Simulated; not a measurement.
# S4Co4Sb2, a composed functional: a self-consistent calculation at fixed positions

Program: an electronic-structure code (development build), plane waves with its own PAW datasets. The cell is a known structure type with other elements put in, at an estimated volume. It was generated, and needn't be a real material.

## Input

Lengths are in Å, energies in eV and positions fractional. Keys for the starting density, mixing and convergence are left out.

```yaml
crystal:
  lattice:
    - [6.24614238, 0.0, 0.0]
    - [0.0, 3.05370264, 0.0]
    - [-2.39032129, 0.0, 8.65264151]
  atoms:
    - { symbol: S, position: [0.2783, 0.25, 0.9891] }
    - { symbol: S, position: [0.7217, 0.75, 0.0109] }
    - { symbol: Co, position: [0.6645, 0.25, 0.4802], spin: 3.0 }
    - { symbol: Co, position: [0.3355, 0.75, 0.5198], spin: 3.0 }
    - { symbol: Sb, position: [0.9971, 0.25, 0.3378] }
    - { symbol: Sb, position: [0.0029, 0.75, 0.6622] }
    - { symbol: S, position: [0.526, 0.25, 0.6933] }
    - { symbol: S, position: [0.474, 0.75, 0.3067] }
    - { symbol: Co, position: [0.8943, 0.25, 0.8857], spin: 3.0 }
    - { symbol: Co, position: [0.1057, 0.75, 0.1143], spin: 3.0 }
kpoints:
  mp_grid: { grid: [3, 6, 2], shift: [0.0, 0.5, 0.5] }
magnetization:
  spin_polarized: true
scf:
  occupations: { method: fermi_dirac }
hamiltonian:
  pseudopotentials: { kind: paw }
  xc:
    exchange: { pbe: { weight: 1.0, kappa: 1.086, mu: 0.158 } }
    correlation: { pbe: 1.0 }
basis:
  ecutwfc: 420
```

## Result

- Free energy: -36843.1371 eV per cell, -3684.3137 eV per atom (its zero depends on the PAW datasets)
- Energy extrapolated to zero smearing: -36842.9773 eV per cell
- Valence electrons: 122
- k-points at the start of the run: 9
- Spin: collinear
- Total spin moment of the cell: about 1.3 μB

Electrons near each atom are the smooth valence density's integral over a sphere (radii in Å: S 1.32, Co 1.39, Sb 1.40). The spheres may overlap, only waves up to 11 Å⁻¹ are summed, and the values aren't ionic charges. The spin moments are the program's own, from other spheres that don't overlap.

| Atom | Electrons | Spin moment, μB |
|---|---|---|
| S 1 | 5.25 | 0.10 |
| S 2 | 5.25 | 0.10 |
| Co 3 | 16.92 | -0.54 |
| Co 4 | 16.92 | -0.54 |
| Sb 5 | 13.09 | 0.00 |
| Sb 6 | 13.09 | 0.00 |
| S 7 | 5.35 | -0.03 |
| S 8 | 5.35 | -0.03 |
| Co 9 | 16.81 | 1.11 |
| Co 10 | 16.81 | 1.11 |

Long-wave Fourier components of the smooth valence density, as its integral over the cell times exp(-iG·r), in electrons:

| h k l | d, Å | Re | Im |
|---|---|---|---|
| 0 0 1 | 8.653 | -15.3 | 0.00 |
| 1 0 0 | 6.021 | 22.8 | 0.00 |
| 1 0 -1 | 5.705 | 32.1 | 0.00 |
| 1 0 1 | 4.421 | 12.5 | 0.00 |
| 0 0 2 | 4.326 | 23.8 | 0.00 |
| 1 0 -2 | 4.063 | 5.37 | 0.00 |
| 1 0 2 | 3.139 | -35.2 | 0.00 |
| 2 0 -1 | 3.112 | 17.5 | 0.00 |
| 2 0 0 | 3.010 | 11.8 | 0.00 |
| 1 0 -3 | 2.922 | 16.8 | 0.00 |
| 0 0 3 | 2.884 | -10.7 | 0.00 |
| 0 1 1 | 2.880 | 3.34 | 0.00 |
| 0 1 -1 | 2.880 | -3.34 | 0.00 |
| 2 0 -2 | 2.853 | -5.86 | 0.00 |

This state isn't known to be the ground state.
